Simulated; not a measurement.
# Ga4O8, r2SCAN: a self-consistent calculation at fixed positions

Program: an electronic-structure code (development build), plane waves with its own PAW datasets. The cell is a known structure type with other elements put in, at an estimated volume. It was generated, and needn't be a real material.

## Input

Lengths are in Å, energies in eV and positions fractional. Keys for the starting density, mixing and convergence are left out.

```yaml
crystal:
  lattice:
    - [2.583515, 4.474779, 0.0]
    - [-2.583515, 4.474779, 0.0]
    - [0.0, 0.0, 8.458301]
  atoms:
    - { symbol: Ga, position: [0.33333, 0.33334, 0.062] }
    - { symbol: Ga, position: [0.66666, 0.66667, 0.562] }
    - { symbol: Ga, position: [0.33333, 0.33334, 0.438] }
    - { symbol: Ga, position: [0.66667, 0.66667, 0.938] }
    - { symbol: O, position: [0.33333, 0.33334, 0.25] }
    - { symbol: O, position: [0.66666, 0.66667, 0.75] }
    - { symbol: O, position: [0.5, 0.5, 0.0] }
    - { symbol: O, position: [0.5, 0.0, 0.5] }
    - { symbol: O, position: [0.0, 0.5, 0.0] }
    - { symbol: O, position: [0.5, 0.5, 0.5] }
    - { symbol: O, position: [0.5, 0.0, 0.0] }
    - { symbol: O, position: [0.0, 0.5, 0.5] }
kpoints:
  mp_grid: { grid: [4, 4, 2], shift: [0.0, 0.0, 0.5] }
magnetization:
  spin_polarized: false
scf:
  occupations: { method: fermi_dirac, width: 0.0463 }
  lower_state_search: "off"
hamiltonian:
  pseudopotentials: { kind: paw }
  xc: r2scan
basis:
  ecutwfc: 500
```

## Result

- Free energy: -19686.3108 eV per cell, -1640.5259 eV per atom (its zero depends on the PAW datasets)
- Energy extrapolated to zero smearing: -19686.2594 eV per cell
- Valence electrons: 100
- k-points at the start of the run: 4
- Spin: not polarised

Electrons near each atom are the smooth valence density's integral over a sphere (radii in Å: Ga 1.40, O 0.95). The spheres may overlap, only waves up to 11 Å⁻¹ are summed, and the values aren't ionic charges.

| Atom | Electrons |
|---|---|
| Ga 1 | 16.82 |
| Ga 2 | 16.82 |
| Ga 3 | 16.82 |
| Ga 4 | 16.82 |
| O 5 | 6.03 |
| O 6 | 6.03 |
| O 7 | 6.04 |
| O 8 | 6.04 |
| O 9 | 6.04 |
| O 10 | 6.04 |
| O 11 | 6.04 |
| O 12 | 6.04 |

Long-wave Fourier components of the smooth valence density, as its integral over the cell times exp(-iG·r), in electrons:

| h k l | d, Å | Re | Im |
|---|---|---|---|
| 0 1 0 | 4.475 | -37.2 | 0.00 |
| 1 0 0 | 4.475 | -37.2 | 0.00 |
| 1 1 0 | 4.475 | -37.2 | 0.00 |
| 0 0 2 | 4.229 | 50.5 | 0.00 |
| 0 1 1 | 3.955 | -22.2 | 0.00 |
| 0 1 -1 | 3.955 | 22.2 | 0.00 |
| 1 0 1 | 3.955 | -22.2 | 0.00 |
| 1 0 -1 | 3.955 | 22.2 | 0.00 |
| 1 1 1 | 3.955 | 22.2 | 0.00 |
| 1 1 -1 | 3.955 | -22.2 | 0.00 |
| 0 1 2 | 3.074 | -17.4 | 0.00 |
| 0 1 -2 | 3.074 | -17.4 | 0.00 |
| 1 0 2 | 3.074 | -17.4 | 0.00 |
| 1 0 -2 | 3.074 | -17.4 | 0.00 |

This state isn't known to be the ground state.
